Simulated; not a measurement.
# I6Gd2V, PBE +U: a self-consistent calculation at fixed positions

Program: an electronic-structure code (development build), plane waves with its own PAW datasets. The cell is a known structure type with other elements put in, at an estimated volume. It was generated, and needn't be a real material.

## Input

Lengths are in Å, energies in eV and positions fractional. Keys for the starting density, mixing and convergence are left out.

```yaml
crystal:
  lattice:
    - [0.0, 5.5586354, 5.5586354]
    - [5.5586354, 0.0, 5.5586354]
    - [5.5586354, 5.5586354, 0.0]
  atoms:
    - { symbol: I, position: [0.75464, 0.24536, 0.24536] }
    - { symbol: I, position: [0.24536, 0.75464, 0.24536] }
    - { symbol: I, position: [0.24536, 0.75464, 0.75464] }
    - { symbol: I, position: [0.75464, 0.24536, 0.75464] }
    - { symbol: I, position: [0.24536, 0.24536, 0.75464] }
    - { symbol: I, position: [0.75464, 0.75464, 0.24536] }
    - { symbol: Gd, position: [0.25, 0.25, 0.25], spin: 7.0 }
    - { symbol: Gd, position: [0.75, 0.75, 0.75], spin: -7.0 }
    - { symbol: V, position: [0.0, 0.0, 0.0], spin: 2.0 }
kpoints:
  mp_grid: { grid: [3, 3, 3], shift: [0.0, 0.0, 0.0] }
magnetization:
  spin_polarized: true
scf:
  occupations: { method: fermi_dirac }
hamiltonian:
  pseudopotentials: { kind: paw }
  xc: pbe
  hubbard:
    projectors: all-electron-ortho-atomic
    sites:
      - { species: Gd, l: f, u_eff: 3.61 }
      - { species: V, l: d, u_eff: 2.94 }
basis:
  ecutwfc: 420
```

## Result

- Free energy: -66657.7385 eV per cell, -7406.4154 eV per atom (its zero depends on the PAW datasets)
- Energy extrapolated to zero smearing: -66657.6606 eV per cell
- Valence electrons: 151
- k-points at the start of the run: 14 (the crystal's symmetry wasn't imposed)
- Spin: collinear
- Total spin moment of the cell: about 3.0 μB

Electrons near each atom are the smooth valence density's integral over a sphere (radii in Å: I 1.40, Gd 1.40, V 1.40). The spheres may overlap, only waves up to 11 Å⁻¹ are summed, and the values aren't ionic charges. The spin moments are the program's own, from other spheres that don't overlap.

| Atom | Electrons | Spin moment, μB |
|---|---|---|
| I 1 | 15.14 | -0.01 |
| I 2 | 15.14 | -0.01 |
| I 3 | 15.14 | -0.01 |
| I 4 | 15.14 | -0.01 |
| I 5 | 15.14 | -0.01 |
| I 6 | 15.14 | -0.01 |
| Gd 7 | 15.62 | 6.32 |
| Gd 8 | 15.62 | -6.28 |
| V 9 | 12.08 | 2.57 |

Long-wave Fourier components of the smooth valence density, as its integral over the cell times exp(-iG·r), in electrons:

| h k l | d, Å | Re | Im |
|---|---|---|---|
| 0 0 1 | 6.419 | 14.2 | 0.00 |
| 0 1 0 | 6.419 | 14.2 | 0.00 |
| 1 0 0 | 6.419 | 14.2 | 0.00 |
| 1 1 1 | 6.419 | 14.2 | 0.00 |
| 0 1 1 | 5.559 | 10.8 | 0.00 |
| 1 0 1 | 5.559 | 10.8 | 0.00 |
| 1 1 0 | 5.559 | 10.8 | 0.00 |
| 0 1 -1 | 3.930 | 10.3 | 0.00 |
| 1 0 -1 | 3.930 | 10.3 | 0.00 |
| 1 1 2 | 3.930 | 10.3 | 0.00 |
| 1 2 1 | 3.930 | 10.3 | 0.00 |
| 1 -1 0 | 3.930 | 10.3 | 0.00 |
| 2 1 1 | 3.930 | 10.3 | 0.00 |
| 1 1 -1 | 3.352 | 8.36 | 0.00 |

A later search on this cell and these settings reached a lower state, so the state above isn't the ground state.
